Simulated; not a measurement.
# C2HgN2Se2, a composed functional: a self-consistent calculation at fixed positions

Program: an electronic-structure code (development build), plane waves with its own PAW datasets. The cell is a known structure type with other elements put in, at an estimated volume. It was generated, and needn't be a real material.

## Input

Lengths are in Å, energies in eV and positions fractional. Keys for the starting density, mixing and convergence are left out.

```yaml
crystal:
  lattice:
    - [0.0, 4.158247, 0.0]
    - [5.595424, -2.079123, 0.0]
    - [0.609201, 0.0, -6.591983]
  atoms:
    - { symbol: C, position: [0.2597, 0.5194, 0.7739] }
    - { symbol: C, position: [0.7403, 0.4806, 0.2261] }
    - { symbol: Hg, position: [0.0, 0.0, 0.0] }
    - { symbol: "N", position: [0.358, 0.716, 0.8362] }
    - { symbol: "N", position: [0.642, 0.284, 0.1638] }
    - { symbol: Se, position: [0.1269, 0.2538, 0.6778] }
    - { symbol: Se, position: [0.8731, 0.7462, 0.3222] }
kpoints:
  mp_grid: { grid: [3, 2, 2], shift: [0, 0, 0] }
magnetization:
  spin_polarized: false
scf:
  occupations: { method: fermi_dirac }
hamiltonian:
  pseudopotentials: { kind: paw }
  xc:
    exchange: pbe
    correlation: pbe
    exx: { coeff: 0.359, omega: 0.239 }
basis:
  ecutwfc: 420
```

## Result

The hybrid ran on the mesh above. Its free energy and density were then corrected to a 5×3×3 mesh, by adding the change that a PBE run showed between the two meshes.

- Free energy: -26026.1374 eV per cell, -3718.0196 eV per atom (its zero depends on the PAW datasets)
- Valence electrons: 70
- k-points at the start of the run: 8
- Spin: not polarised

Electrons near each atom are the smooth valence density's integral over a sphere (radii in Å: C 1.06, Hg 1.40, N 1.02, Se 1.40). The spheres may overlap, only waves up to 11 Å⁻¹ are summed, and the values aren't ionic charges.

| Atom | Electrons |
|---|---|
| C 1 | 4.78 |
| C 2 | 4.78 |
| Hg 3 | 18.57 |
| N 4 | 5.19 |
| N 5 | 5.19 |
| Se 6 | 15.57 |
| Se 7 | 15.57 |

Long-wave Fourier components of the smooth valence density, as its integral over the cell times exp(-iG·r), in electrons:

| h k l | d, Å | Re | Im |
|---|---|---|---|
| 0 0 1 | 6.592 | 11.0 | 0.00 |
| 0 1 0 | 5.572 | 7.96 | 0.00 |
| 0 1 1 | 4.463 | 30.2 | 0.00 |
| 0 1 -1 | 4.074 | -1.67 | 0.00 |
| 1 -1 0 | 3.896 | 26.7 | 0.00 |
| 1 0 0 | 3.896 | 26.7 | 0.00 |
| 1 -1 -1 | 3.402 | 29.0 | 0.00 |
| 1 0 1 | 3.402 | 29.0 | 0.00 |
| 1 0 -1 | 3.308 | -20.3 | 0.00 |
| 1 -1 1 | 3.308 | -20.3 | 0.00 |
| 0 0 2 | 3.296 | -8.85 | 0.00 |
| 0 1 2 | 2.959 | -5.50 | 0.00 |
| 0 2 0 | 2.786 | -11.1 | 0.00 |
| 1 1 0 | 2.770 | 2.91 | 0.00 |

This state isn't known to be the ground state.
